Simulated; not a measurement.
# O3VLa, PBE: a self-consistent calculation at fixed positions

Program: an electronic-structure code (development build), plane waves with its own PAW datasets. The cell is a crystal's, with a point defect. It was generated, and needn't be a real material.

## Input

Lengths are in Å, energies in eV and positions fractional. Keys for the starting density, mixing and convergence are left out.

```yaml
crystal:
  lattice:
    - [4.126042, -0.082993, 0.002384]
    - [-0.082993, 3.802816, -0.013133]
    - [0.002384, -0.013133, 3.855999]
  atoms:
    - { symbol: O, position: [0.506073, 0.503006, 0.9866] }
    - { symbol: O, position: [0.01464, 0.503666, 0.498039] }
    - { symbol: V, position: [0.505485, 0.008965, 0.49645] }
    - { symbol: La, position: [0.001503, 0.028323, 0.995628] }
    - { symbol: O, position: [0.513951, 0.495146, 0.504156] }
kpoints:
  mp_grid: { grid: [5, 5, 5], shift: [0.5, 0.5, 0.0] }
magnetization:
  spin_polarized: false
scf:
  occupations: { method: fermi_dirac }
  lower_state_search: "off"
hamiltonian:
  pseudopotentials: { kind: paw }
  xc: pbe
basis:
  ecutwfc: 420
```

## Result

- Free energy: -10860.3418 eV per cell, -2172.0684 eV per atom (its zero depends on the PAW datasets)
- Energy extrapolated to zero smearing: -10860.2683 eV per cell
- Valence electrons: 42
- k-points at the start of the run: 63
- Spin: not polarised

Electrons near each atom are the smooth valence density's integral over a sphere (radii in Å: O 0.95, V 1.40, La 1.40). The spheres may overlap, only waves up to 11 Å⁻¹ are summed, and the values aren't ionic charges.

| Atom | Electrons |
|---|---|
| O 1 | 5.46 |
| O 2 | 5.48 |
| V 3 | 12.71 |
| La 4 | 8.40 |
| O 5 | 5.60 |

Long-wave Fourier components of the smooth valence density, as the integral over the cell of the density times exp(-iG·r), in electrons:

| h k l | d, Å | Re | Im |
|---|---|---|---|
| 1 0 0 | 4.123 | -8.77 | 0.45 |
| 0 0 1 | 3.856 | -8.90 | 0.41 |
| 0 1 0 | 3.800 | 0.36 | -1.51 |
| 1 -1 0 | 2.855 | -0.29 | 0.15 |
| 1 0 1 | 2.818 | 7.20 | -0.34 |
| 1 0 -1 | 2.815 | 7.22 | 0.10 |
| 1 1 0 | 2.738 | -0.44 | 0.11 |
| 0 1 -1 | 2.716 | -0.40 | 0.43 |
| 0 1 1 | 2.697 | -0.43 | -0.49 |
| 1 -1 1 | 2.301 | 12.5 | 1.26 |
| 1 -1 -1 | 2.288 | 12.4 | 0.00 |
| 1 1 -1 | 2.237 | 11.9 | -1.98 |
| 1 1 1 | 2.228 | 11.9 | -0.77 |
| 2 0 0 | 2.062 | 16.5 | -1.78 |

This state isn't known to be the ground state.
